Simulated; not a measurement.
# F12Bi2Ba, a composed functional: a self-consistent calculation at fixed positions

Program: an electronic-structure code (development build), plane waves with its own PAW datasets. The cell is a known structure type with other elements put in, at an estimated volume, with no exact symmetry. It was generated, and needn't be a real material.

## Input

Lengths are in Å, energies in eV and positions fractional. Keys for the starting density, mixing and convergence are left out.

```yaml
crystal:
  lattice:
    - [4.874595, 0.0, 0.0]
    - [-2.259188, 4.531228, 0.0]
    - [-1.53185, -3.20472, 7.841662]
  atoms:
    - { symbol: F, position: [0.297, 0.864, 0.515] }
    - { symbol: Bi, position: [0.898, 0.617, 0.395] }
    - { symbol: Bi, position: [0.578, 0.264, 0.896] }
    - { symbol: F, position: [0.18, 0.017, 0.771] }
    - { symbol: F, position: [0.797, 0.852, 0.515] }
    - { symbol: F, position: [0.477, 0.5, 0.021] }
    - { symbol: F, position: [0.633, 0.482, 0.771] }
    - { symbol: F, position: [0.679, 0.029, 0.771] }
    - { symbol: F, position: [0.999, 0.382, 0.27] }
    - { symbol: F, position: [0.501, 0.37, 0.27] }
    - { symbol: F, position: [0.522, 0.047, 0.021] }
    - { symbol: F, position: [0.953, 0.835, 0.27] }
    - { symbol: F, position: [0.975, 0.511, 0.021] }
    - { symbol: Ba, position: [0.0, 0.0, 0.0] }
    - { symbol: F, position: [0.843, 0.4, 0.515] }
kpoints:
  mp_grid: { grid: [5, 4, 3], shift: [0.5, 0.0, 0.5] }
magnetization:
  spin_polarized: false
scf:
  occupations: { method: fermi_dirac, width: 0.0773 }
  lower_state_search: "off"
hamiltonian:
  pseudopotentials: { kind: paw }
  xc: { exchange: r2scan, correlation: pbe }
basis:
  ecutwfc: 500
```

## Result

- Free energy: -40474.4598 eV per cell, -2698.2973 eV per atom (its zero depends on the PAW datasets)
- Energy extrapolated to zero smearing: -40474.4598 eV per cell
- Valence electrons: 124
- k-points at the start of the run: 31
- Spin: not polarised

Electrons near each atom are the smooth valence density's integral over a sphere (radii in Å: F 0.96, Bi 1.40, Ba 1.40). The spheres may overlap, only waves up to 11 Å⁻¹ are summed, and the values aren't ionic charges.

| Atom | Electrons |
|---|---|
| F 1 | 7.06 |
| Bi 2 | 17.93 |
| Bi 3 | 17.75 |
| F 4 | 7.08 |
| F 5 | 7.08 |
| F 6 | 7.07 |
| F 7 | 7.05 |
| F 8 | 7.07 |
| F 9 | 7.07 |
| F 10 | 7.07 |
| F 11 | 7.10 |
| F 12 | 7.06 |
| F 13 | 7.08 |
| Ba 14 | 7.68 |
| F 15 | 7.09 |

Long-wave Fourier components of the smooth valence density, as its integral over the cell times exp(-iG·r), in electrons:

| h k l | d, Å | Re | Im |
|---|---|---|---|
| 0 0 1 | 7.842 | 7.92 | -0.97 |
| 0 1 -1 | 4.468 | -5.51 | -38.6 |
| 1 0 -1 | 4.278 | -16.7 | 14.6 |
| 1 -1 0 | 4.219 | -4.65 | -33.4 |
| 0 1 0 | 4.194 | -6.10 | -4.55 |
| 1 0 0 | 4.108 | 3.70 | 23.4 |
| 0 0 2 | 3.921 | 10.5 | 19.9 |
| 1 -1 1 | 3.771 | 3.41 | -0.49 |
| 1 -1 -1 | 3.662 | 2.58 | 3.19 |
| 0 1 -2 | 3.630 | -5.95 | 15.0 |
| 1 0 -2 | 3.481 | 9.70 | 1.62 |
| 0 1 1 | 3.226 | 8.21 | -2.63 |
| 1 0 1 | 3.221 | -19.2 | -21.2 |
| 1 -1 2 | 2.924 | 1.40 | 0.89 |

This state isn't known to be the ground state.
